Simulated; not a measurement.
# Sb2Cd2Br2S4, a composed functional: a self-consistent calculation at fixed positions

Program: an electronic-structure code (development build), plane waves with its own PAW datasets. The cell matches entry 4001492 of the Crystallography Open Database, at 1.022 times its volume per atom.

## Input

Lengths are in Å, energies in eV and positions fractional. Keys for the starting density, mixing and convergence are left out.

```yaml
crystal:
  lattice:
    - [0.0, 3.95964, 0.0]
    - [6.516131, -1.97982, 0.0]
    - [0.188514, 0.0, -9.729564]
  atoms:
    - { symbol: Sb, position: [0.28673, 0.57346, 0.31185] }
    - { symbol: Sb, position: [0.71327, 0.42654, 0.68815] }
    - { symbol: Cd, position: [0.0, 0.0, 0.0] }
    - { symbol: Cd, position: [0.0, 0.0, 0.5] }
    - { symbol: Br, position: [0.36487, 0.72974, 0.92411] }
    - { symbol: Br, position: [0.63513, 0.27026, 0.07589] }
    - { symbol: S, position: [0.35424, 0.70848, 0.54971] }
    - { symbol: S, position: [0.64576, 0.29152, 0.45029] }
    - { symbol: S, position: [0.91539, 0.83078, 0.25877] }
    - { symbol: S, position: [0.08461, 0.16922, 0.74123] }
kpoints:
  mp_grid: { grid: [3, 2, 1], shift: [0, 0, 0] }
magnetization:
  spin_polarized: false
scf:
  occupations: { method: fermi_dirac }
hamiltonian:
  pseudopotentials: { kind: paw }
  xc: { exchange: pbesol, correlation: pbesol, exx: { coeff: 0.176 } }
total_charge: 1
basis:
  ecutwfc: 420
```

## Result

The hybrid ran on the mesh above. Its free energy and density were then corrected to a 5×3×2 mesh, by adding the change that a PBEsol run showed between the two meshes.

- Free energy: -38312.7062 eV per cell, -3831.2706 eV per atom (its zero depends on the PAW datasets)
- Valence electrons: 107
- k-points at the start of the run: 4
- Spin: not polarised

Electrons near each atom are the smooth valence density's integral over a sphere (radii in Å: Sb 1.40, Cd 1.40, Br 1.40, S 1.32). The spheres may overlap, only waves up to 11 Å⁻¹ are summed, and the values aren't ionic charges.

| Atom | Electrons |
|---|---|
| Sb 1 | 12.79 |
| Sb 2 | 12.79 |
| Cd 3 | 18.55 |
| Cd 4 | 18.59 |
| Br 5 | 6.01 |
| Br 6 | 6.01 |
| S 7 | 5.21 |
| S 8 | 5.21 |
| S 9 | 5.20 |
| S 10 | 5.20 |

Long-wave Fourier components of the smooth valence density, as its integral over the cell times exp(-iG·r), in electrons:

| h k l | d, Å | Re | Im |
|---|---|---|---|
| 0 0 1 | 9.730 | -10.2 | 0.00 |
| 0 1 0 | 6.515 | 13.7 | 0.00 |
| 0 1 1 | 5.463 | 19.6 | 0.00 |
| 0 1 -1 | 5.366 | -1.35 | 0.00 |
| 0 0 2 | 4.865 | 21.3 | 0.00 |
| 0 1 2 | 3.935 | 28.7 | 0.00 |
| 0 1 -2 | 3.862 | 48.2 | 0.00 |
| 1 0 0 | 3.789 | 22.3 | 0.00 |
| 1 -1 0 | 3.789 | 22.3 | 0.00 |
| 1 0 1 | 3.537 | -9.46 | 0.00 |
| 1 -1 -1 | 3.537 | -9.46 | 0.00 |
| 1 0 -1 | 3.524 | 11.1 | 0.00 |
| 1 -1 1 | 3.524 | 11.1 | 0.00 |
| 0 2 0 | 3.257 | 24.8 | 0.00 |

This state isn't known to be the ground state.
